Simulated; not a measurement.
# B3Pt9Li3, PBE: a self-consistent calculation at fixed positions

Program: an electronic-structure code (development build), plane waves with its own PAW datasets. The cell is disordered. It was generated, and needn't be a real material.

## Input

Lengths are in Å, energies in eV and positions fractional. Keys for the starting density, mixing and convergence are left out.

```yaml
crystal:
  lattice:
    - [5.596263, 0.630282, 0.004918]
    - [-0.603268, 5.93816, 1.173918]
    - [-1.053562, -0.520781, 6.022149]
  atoms:
    - { symbol: B, position: [0.363767, 0.012776, 0.560236] }
    - { symbol: B, position: [0.08158, 0.947576, 0.361395] }
    - { symbol: B, position: [0.696846, 0.927311, 0.611057] }
    - { symbol: Pt, position: [0.108014, 0.622714, 0.021492] }
    - { symbol: Pt, position: [0.312518, 0.358193, 0.394506] }
    - { symbol: Pt, position: [0.340412, 0.962109, 0.919991] }
    - { symbol: Pt, position: [0.209051, 0.685386, 0.644523] }
    - { symbol: Pt, position: [0.658969, 0.677634, 0.916318] }
    - { symbol: Pt, position: [0.859897, 0.392227, 0.247197] }
    - { symbol: Li, position: [0.101129, 0.292872, 0.714812] }
    - { symbol: Li, position: [0.704262, 0.022392, 0.236567] }
    - { symbol: Li, position: [0.904885, 0.010338, 0.922704] }
    - { symbol: Pt, position: [0.441694, 0.338435, 0.02497] }
    - { symbol: Pt, position: [0.407623, 0.761834, 0.316197] }
    - { symbol: Pt, position: [0.711167, 0.500498, 0.580459] }
kpoints:
  mp_grid: { grid: [3, 3, 3], shift: [0.0, 0.5, 0.5] }
magnetization:
  spin_polarized: false
scf:
  occupations: { method: methfessel_paxton, width: 0.0148 }
  lower_state_search: "off"
hamiltonian:
  pseudopotentials: { kind: paw }
  xc: pbe
basis:
  ecutwfc: 420
```

## Result

- Free energy: -113781.4996 eV per cell, -7585.4333 eV per atom (its zero depends on the PAW datasets)
- Energy extrapolated to zero smearing: -113781.4994 eV per cell
- Valence electrons: 180
- k-points at the start of the run: 14
- Spin: not polarised

Electrons near each atom are the smooth valence density's integral over a sphere (radii in Å: B 1.15, Pt 1.40, Li 1.40). The spheres may overlap, only waves up to 11 Å⁻¹ are summed, and the values aren't ionic charges.

| Atom | Electrons |
|---|---|
| B 1 | 3.02 |
| B 2 | 2.58 |
| B 3 | 2.47 |
| Pt 4 | 17.53 |
| Pt 5 | 17.32 |
| Pt 6 | 17.48 |
| Pt 7 | 17.38 |
| Pt 8 | 17.43 |
| Pt 9 | 17.24 |
| Li 10 | 3.43 |
| Li 11 | 3.53 |
| Li 12 | 3.18 |
| Pt 13 | 17.32 |
| Pt 14 | 17.52 |
| Pt 15 | 17.18 |

Long-wave Fourier components of the smooth valence density, as its integral over the cell times exp(-iG·r), in electrons:

| h k l | d, Å | Re | Im |
|---|---|---|---|
| 0 1 0 | 6.033 | -42.7 | 22.1 |
| 0 0 1 | 5.987 | 12.7 | -7.10 |
| 1 0 0 | 5.537 | -24.5 | -24.2 |
| 0 1 1 | 4.550 | -10.5 | 15.0 |
| 1 0 -1 | 4.493 | -2.88 | -2.14 |
| 1 1 0 | 4.150 | 2.22 | -14.4 |
| 1 -1 0 | 4.012 | -15.4 | -12.2 |
| 0 1 -1 | 4.002 | 27.5 | -2.67 |
| 1 0 1 | 3.740 | -3.87 | -1.10 |
| 1 -1 -1 | 3.728 | -13.5 | -17.9 |
| 1 1 -1 | 3.491 | -12.6 | 8.61 |
| 1 1 1 | 3.336 | -10.3 | 6.93 |
| 1 -1 1 | 3.042 | 11.7 | -3.20 |
| 0 2 0 | 3.017 | -3.61 | 12.1 |

This state isn't known to be the ground state.
